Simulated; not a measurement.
# PbF2, PBE with spin-orbit coupling: a self-consistent calculation at fixed positions

Program: an electronic-structure code (development build), plane waves with its own PAW datasets. The cell matches entry 9014557 of the Crystallography Open Database, at 1.020 times its volume per atom.

## Input

Lengths are in Å, energies in eV and positions fractional. Keys for the starting density, mixing and convergence are left out.

```yaml
crystal:
  lattice:
    - [0.0, 2.989647, 2.989647]
    - [2.989647, 0.0, 2.989647]
    - [2.989647, 2.989647, 0.0]
  atoms:
    - { symbol: Pb, position: [0.0, 0.0, 0.0] }
    - { symbol: F, position: [0.25, 0.25, 0.25] }
    - { symbol: F, position: [0.75, 0.75, 0.75] }
kpoints:
  mp_grid: { grid: [5, 5, 5], shift: [0.0, 0.0, 0.0] }
magnetization:
  noncollinear: true
  spin_orbit: true
scf:
  occupations: { method: fermi_dirac, width: 0.019 }
hamiltonian:
  pseudopotentials: { kind: paw_fr }
  xc: pbe
basis:
  ecutwfc: 420
```

## Result

- Free energy: -13563.0383 eV per cell, -4521.0128 eV per atom (its zero depends on the PAW datasets)
- Energy extrapolated to zero smearing: -13563.0383 eV per cell
- Valence electrons: 28
- k-points at the start of the run: 10
- Spin: spinor wavefunctions, with every site's spin moment under 0.01 μB

Electrons near each atom are the smooth valence density's integral over a sphere (radii in Å: Pb 1.40, F 0.96). The spheres may overlap, only waves up to 11 Å⁻¹ are summed, and the values aren't ionic charges.

| Atom | Electrons |
|---|---|
| Pb 1 | 11.74 |
| F 2 | 6.66 |
| F 3 | 6.66 |

Long-wave Fourier components of the smooth valence density, as its integral over the cell times exp(-iG·r), in electrons:

| h k l | d, Å | Re | Im |
|---|---|---|---|
| 0 0 1 | 3.452 | 8.47 | 0.00 |
| 0 1 0 | 3.452 | 8.47 | 0.00 |
| 1 0 0 | 3.452 | 8.47 | 0.00 |
| 1 1 1 | 3.452 | 8.47 | 0.00 |
| 0 1 1 | 2.990 | -3.61 | 0.00 |
| 1 0 1 | 2.990 | -3.61 | 0.00 |
| 1 1 0 | 2.990 | -3.61 | 0.00 |
| 0 1 -1 | 2.114 | 13.2 | 0.00 |
| 1 0 -1 | 2.114 | 13.2 | 0.00 |
| 1 1 2 | 2.114 | 13.2 | 0.00 |
| 1 2 1 | 2.114 | 13.2 | 0.00 |
| 1 -1 0 | 2.114 | 13.2 | 0.00 |
| 2 1 1 | 2.114 | 13.2 | 0.00 |
| 0 1 2 | 1.803 | 3.53 | 0.00 |

This state isn't known to be the ground state.
